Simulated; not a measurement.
# I2Yb2Bi4O8, revPBE: a self-consistent calculation at fixed positions

Program: an electronic-structure code (development build), plane waves with its own PAW datasets. The cell is a slab in vacuum. It was generated, and needn't be a real material.

## Input

Lengths are in Å, energies in eV and positions fractional. Keys for the starting density, mixing and convergence are left out.

```yaml
crystal:
  lattice:
    - [9.501216, 0.0, 0.0]
    - [0.035146, 3.83604, 0.0]
    - [0.0, 0.0, 20.657994]
  atoms:
    - { symbol: I, position: [0.488105, 0.000363, 0.042893] }
    - { symbol: I, position: [0.487639, 0.011444, 0.235302] }
    - { symbol: Yb, position: [0.975907, 0.005906, 0.048741] }
    - { symbol: Yb, position: [0.994738, 0.013905, 0.229752] }
    - { symbol: Bi, position: [0.763376, 0.493067, 0.140453] }
    - { symbol: Bi, position: [0.741409, 0.483461, 0.324544] }
    - { symbol: Bi, position: [0.255212, 0.52961, 0.137602] }
    - { symbol: Bi, position: [0.255838, 0.489082, 0.321004] }
    - { symbol: O, position: [0.841904, 0.525907, 0.047019] }
    - { symbol: O, position: [0.839092, 0.521374, 0.226123] }
    - { symbol: O, position: [0.866812, 0.989982, 0.133176] }
    - { symbol: O, position: [0.866004, 0.024849, 0.335521] }
    - { symbol: O, position: [0.142057, 0.487463, 0.038719] }
    - { symbol: O, position: [0.142064, 0.520595, 0.227521] }
    - { symbol: O, position: [0.139825, 0.972533, 0.13924] }
    - { symbol: O, position: [0.137117, 0.992126, 0.327869] }
kpoints:
  mp_grid: { grid: [2, 5, 1], shift: [0.5, 0.0, 0.0] }
magnetization:
  spin_polarized: false
scf:
  occupations: { method: fermi_dirac }
  lower_state_search: "off"
hamiltonian:
  pseudopotentials: { kind: paw }
  xc: revpbe
basis:
  ecutwfc: 420
```

## Result

- Free energy: -96827.2149 eV per cell, -6051.7009 eV per atom (its zero depends on the PAW datasets)
- Energy extrapolated to zero smearing: -96826.9506 eV per cell
- Valence electrons: 190
- k-points at the start of the run: 5
- Spin: not polarised

Electrons near each atom are the smooth valence density's integral over a sphere (radii in Å: I 1.40, Yb 1.40, Bi 1.40, O 0.95). The spheres may overlap, only waves up to 11 Å⁻¹ are summed, and the values aren't ionic charges.

| Atom | Electrons |
|---|---|
| I 1 | 15.01 |
| I 2 | 15.10 |
| Yb 3 | 22.15 |
| Yb 4 | 22.09 |
| Bi 5 | 13.23 |
| Bi 6 | 12.69 |
| Bi 7 | 12.89 |
| Bi 8 | 12.70 |
| O 9 | 5.68 |
| O 10 | 5.82 |
| O 11 | 5.84 |
| O 12 | 5.57 |
| O 13 | 5.50 |
| O 14 | 5.72 |
| O 15 | 5.75 |
| O 16 | 5.60 |

Long-wave Fourier components of the smooth valence density, as its integral over the cell times exp(-iG·r), in electrons:

| h k l | d, Å | Re | Im |
|---|---|---|---|
| 0 0 1 | 20.658 | 64.7 | -135 |
| 0 0 2 | 10.329 | -36.2 | -46.7 |
| 1 0 0 | 9.501 | 41.9 | 2.09 |
| 1 0 1 | 8.632 | 17.5 | -27.9 |
| 1 0 -1 | 8.632 | 16.5 | 31.5 |
| 1 0 2 | 6.993 | -5.19 | -12.6 |
| 1 0 -2 | 6.993 | -7.94 | 17.8 |
| 0 0 3 | 6.886 | 19.4 | -5.00 |
| 1 0 3 | 5.576 | 3.99 | -2.90 |
| 1 0 -3 | 5.576 | -3.59 | 4.54 |
| 0 0 4 | 5.165 | 15.7 | -41.5 |
| 2 0 0 | 4.750 | 11.8 | 12.8 |
| 2 0 1 | 4.630 | 32.7 | 9.96 |
| 2 0 -1 | 4.630 | 19.1 | 8.33 |

This state isn't known to be the ground state.
